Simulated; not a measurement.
# Ba2Br2F2, LC-ωPBE: a self-consistent calculation at fixed positions

Program: an electronic-structure code (development build), plane waves with its own PAW datasets. The cell is strained, with displaced atoms. It was generated, and needn't be a real material.

## Input

Lengths are in Å, energies in eV and positions fractional. Keys for the starting density, mixing and convergence are left out.

```yaml
crystal:
  lattice:
    - [4.549918, 0.012434, 0.000172]
    - [0.012434, 4.58269, -0.006973]
    - [0.000284, -0.01151, 7.512045]
  atoms:
    - { symbol: Ba, position: [0.222566, 0.24642, 0.185715] }
    - { symbol: Ba, position: [0.639732, 0.677155, 0.82529] }
    - { symbol: Br, position: [0.194902, 0.260965, 0.666154] }
    - { symbol: Br, position: [0.827286, 0.768373, 0.403393] }
    - { symbol: F, position: [0.727381, 0.162475, 0.97034] }
    - { symbol: F, position: [0.238313, 0.776536, 0.069586] }
kpoints:
  mp_grid: { grid: [2, 2, 1], shift: [0, 0, 0] }
magnetization:
  spin_polarized: false
scf:
  occupations: { method: fermi_dirac }
hamiltonian:
  pseudopotentials: { kind: paw }
  xc: lc_wpbe
basis:
  ecutwfc: 420
```

## Result

The hybrid ran on the mesh above. Its free energy and density were then corrected to a 4×4×3 mesh, by adding the change that a PBE run showed between the two meshes.

- Free energy: -19094.4643 eV per cell, -3182.4107 eV per atom (its zero depends on the PAW datasets)
- Valence electrons: 48
- k-points at the start of the run: 4
- Spin: not polarised

Electrons near each atom are the smooth valence density's integral over a sphere (radii in Å: Ba 1.40, Br 1.40, F 0.96). The spheres may overlap, only waves up to 11 Å⁻¹ are summed, and the values aren't ionic charges.

| Atom | Electrons |
|---|---|
| Ba 1 | 7.35 |
| Ba 2 | 7.34 |
| Br 3 | 6.17 |
| Br 4 | 6.15 |
| F 5 | 6.73 |
| F 6 | 6.76 |

Long-wave Fourier components of the smooth valence density, as its integral over the cell times exp(-iG·r), in electrons:

| h k l | d, Å | Re | Im |
|---|---|---|---|
| 0 0 1 | 7.512 | 11.5 | -0.03 |
| 0 1 0 | 4.583 | 2.21 | 0.25 |
| 1 0 0 | 4.550 | 0.75 | -1.58 |
| 0 1 -1 | 3.917 | 1.83 | 1.54 |
| 0 1 1 | 3.907 | 4.07 | -3.44 |
| 1 0 1 | 3.892 | -10.1 | -4.78 |
| 1 0 -1 | 3.892 | 2.18 | 3.07 |
| 0 0 2 | 3.756 | 2.87 | -1.71 |
| 1 1 0 | 3.238 | -1.20 | -0.16 |
| 1 -1 0 | 3.220 | 2.82 | 2.58 |
| 1 1 -1 | 2.975 | 7.67 | 1.14 |
| 1 1 1 | 2.971 | 13.4 | -0.35 |
| 1 -1 1 | 2.962 | -13.2 | 3.74 |
| 1 -1 -1 | 2.957 | -7.75 | -0.13 |

This state isn't known to be the ground state.
